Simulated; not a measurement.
# Cu4Al4S8, PBE: a self-consistent calculation at fixed positions

Program: an electronic-structure code (development build), plane waves with its own PAW datasets. The cell is a slab in vacuum. It was generated, and needn't be a real material.

## Input

Lengths are in Å, energies in eV and positions fractional. Keys for the starting density, mixing and convergence are left out.

```yaml
crystal:
  lattice:
    - [6.260628, 0.0, 0.0]
    - [2.247712, 5.002396, 0.0]
    - [0.0, 0.0, 19.853924]
  atoms:
    - { symbol: Cu, position: [0.062932, 0.980262, 0.056481] }
    - { symbol: Cu, position: [0.498291, 0.800067, 0.289856] }
    - { symbol: Cu, position: [0.686494, 0.664907, 0.093512] }
    - { symbol: Cu, position: [0.135474, 0.413227, 0.36204] }
    - { symbol: Al, position: [0.328318, 0.387894, 0.171073] }
    - { symbol: Al, position: [0.711103, 0.113121, 0.427218] }
    - { symbol: Al, position: [0.904095, 0.057667, 0.240609] }
    - { symbol: Al, position: [0.30653, 0.82693, 0.493963] }
    - { symbol: S, position: [0.978832, 0.246356, 0.139868] }
    - { symbol: S, position: [0.428814, 0.055449, 0.386146] }
    - { symbol: S, position: [0.422487, 0.531099, 0.083175] }
    - { symbol: S, position: [0.776353, 0.345881, 0.330886] }
    - { symbol: S, position: [0.780377, 0.85264, 0.01635] }
    - { symbol: S, position: [0.216446, 0.660922, 0.274661] }
    - { symbol: S, position: [0.549326, 0.968133, 0.20713] }
    - { symbol: S, position: [0.028004, 0.756878, 0.448393] }
kpoints:
  mp_grid: { grid: [3, 4, 1], shift: [0.5, 0.5, 0.0] }
magnetization:
  spin_polarized: false
scf:
  occupations: { method: fermi_dirac, width: 0.0222 }
  lower_state_search: "off"
hamiltonian:
  pseudopotentials: { kind: paw }
  xc: pbe
basis:
  ecutwfc: 420
```

## Result

- Free energy: -35870.6178 eV per cell, -2241.9136 eV per atom (its zero depends on the PAW datasets)
- Energy extrapolated to zero smearing: -35870.6045 eV per cell
- Valence electrons: 136
- k-points at the start of the run: 6
- Spin: not polarised

Electrons near each atom are the smooth valence density's integral over a sphere (radii in Å: Cu 1.40, Al 1.40, S 1.32). The spheres may overlap, only waves up to 11 Å⁻¹ are summed, and the values aren't ionic charges.

| Atom | Electrons |
|---|---|
| Cu 1 | 18.48 |
| Cu 2 | 19.09 |
| Cu 3 | 18.94 |
| Cu 4 | 18.65 |
| Al 5 | 2.32 |
| Al 6 | 2.39 |
| Al 7 | 2.10 |
| Al 8 | 1.95 |
| S 9 | 5.44 |
| S 10 | 5.62 |
| S 11 | 5.53 |
| S 12 | 5.40 |
| S 13 | 5.29 |
| S 14 | 5.47 |
| S 15 | 5.66 |
| S 16 | 5.53 |

Long-wave Fourier components of the smooth valence density, as its integral over the cell times exp(-iG·r), in electrons:

| h k l | d, Å | Re | Im |
|---|---|---|---|
| 0 0 1 | 19.854 | 15.2 | -86.9 |
| 0 0 2 | 9.927 | 1.52 | -1.08 |
| 0 0 3 | 6.618 | 31.9 | -38.5 |
| 1 0 0 | 5.711 | 1.85 | -2.71 |
| 1 0 1 | 5.488 | 0.10 | 27.5 |
| 1 0 -1 | 5.488 | 8.42 | 11.1 |
| 0 1 0 | 5.002 | 3.30 | 27.0 |
| 0 0 4 | 4.963 | -16.2 | -46.4 |
| 1 0 2 | 4.950 | 45.3 | 5.26 |
| 1 0 -2 | 4.950 | 2.98 | 5.98 |
| 1 1 0 | 4.883 | -11.8 | -22.4 |
| 0 1 1 | 4.851 | 27.9 | 17.8 |
| 0 1 -1 | 4.851 | -2.29 | 11.2 |
| 1 1 1 | 4.742 | -1.74 | -0.84 |

This state isn't known to be the ground state.
